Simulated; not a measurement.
# Ta3F9, PBE: a self-consistent calculation at fixed positions

Program: an electronic-structure code (development build), plane waves with its own PAW datasets. The cell is a slab in vacuum. It was generated, and needn't be a real material.

## Input

Lengths are in Å, energies in eV and positions fractional. Keys for the starting density, mixing and convergence are left out.

```yaml
crystal:
  lattice:
    - [3.852811, 0.0, 0.0]
    - [0.021724, -3.925166, 0.0]
    - [0.0, 0.0, 27.19528427]
  atoms:
    - { symbol: Ta, position: [0.973228, 0.977371, 0.39127548] }
    - { symbol: Ta, position: [0.965915, 0.969522, 0.53159623] }
    - { symbol: Ta, position: [0.934613, 0.97239, 0.67595909] }
    - { symbol: F, position: [0.529785, 0.994891, 0.39081718] }
    - { symbol: F, position: [0.455521, 0.979527, 0.52991833] }
    - { symbol: F, position: [0.426342, 0.971343, 0.67839063] }
    - { symbol: F, position: [0.026599, 0.010385, 0.31785801] }
    - { symbol: F, position: [0.939506, 0.990602, 0.45970134] }
    - { symbol: F, position: [0.97042, 0.998613, 0.60049952] }
    - { symbol: F, position: [0.969239, 0.527363, 0.38975214] }
    - { symbol: F, position: [0.970345, 0.483143, 0.53497881] }
    - { symbol: F, position: [0.913858, 0.469278, 0.68214199] }
kpoints:
  mp_grid: { grid: [5, 5, 1], shift: [0.0, 0.5, 0.0] }
magnetization:
  spin_polarized: false
scf:
  occupations: { method: fermi_dirac }
hamiltonian:
  pseudopotentials: { kind: paw }
  xc: pbe
basis:
  ecutwfc: 420
```

## Result

- Free energy: -37070.2993 eV per cell, -3089.1916 eV per atom (its zero depends on the PAW datasets)
- Energy extrapolated to zero smearing: -37070.1571 eV per cell
- Valence electrons: 102
- k-points at the start of the run: 13
- Spin: not polarised

Electrons near each atom are the smooth valence density's integral over a sphere (radii in Å: Ta 1.40, F 0.96). The spheres may overlap, only waves up to 11 Å⁻¹ are summed, and the values aren't ionic charges.

| Atom | Electrons |
|---|---|
| Ta 1 | 12.86 |
| Ta 2 | 12.40 |
| Ta 3 | 11.86 |
| F 4 | 6.95 |
| F 5 | 6.87 |
| F 6 | 6.85 |
| F 7 | 6.67 |
| F 8 | 6.88 |
| F 9 | 6.83 |
| F 10 | 6.89 |
| F 11 | 6.84 |
| F 12 | 6.81 |

Long-wave Fourier components of the smooth valence density, as its integral over the cell times exp(-iG·r), in electrons:

| h k l | d, Å | Re | Im |
|---|---|---|---|
| 0 0 1 | 27.195 | -73.9 | 8.47 |
| 0 0 2 | 13.598 | 16.5 | -3.20 |
| 0 0 3 | 9.065 | 19.6 | -9.57 |
| 0 0 4 | 6.799 | -13.8 | 10.4 |
| 0 0 5 | 5.439 | -9.25 | 8.83 |
| 0 0 6 | 4.532 | 15.7 | -33.9 |
| 0 1 0 | 3.925 | 43.1 | 5.50 |
| 0 0 7 | 3.885 | -1.25 | 42.7 |
| 0 1 1 | 3.885 | -31.8 | -4.38 |
| 0 1 -1 | 3.885 | -31.2 | -4.42 |
| 1 0 0 | 3.853 | 41.3 | 10.9 |
| 1 0 1 | 3.815 | -32.4 | -8.28 |
| 1 0 -1 | 3.815 | -27.7 | -8.11 |
| 0 1 2 | 3.771 | 7.30 | 2.18 |

This state isn't known to be the ground state.
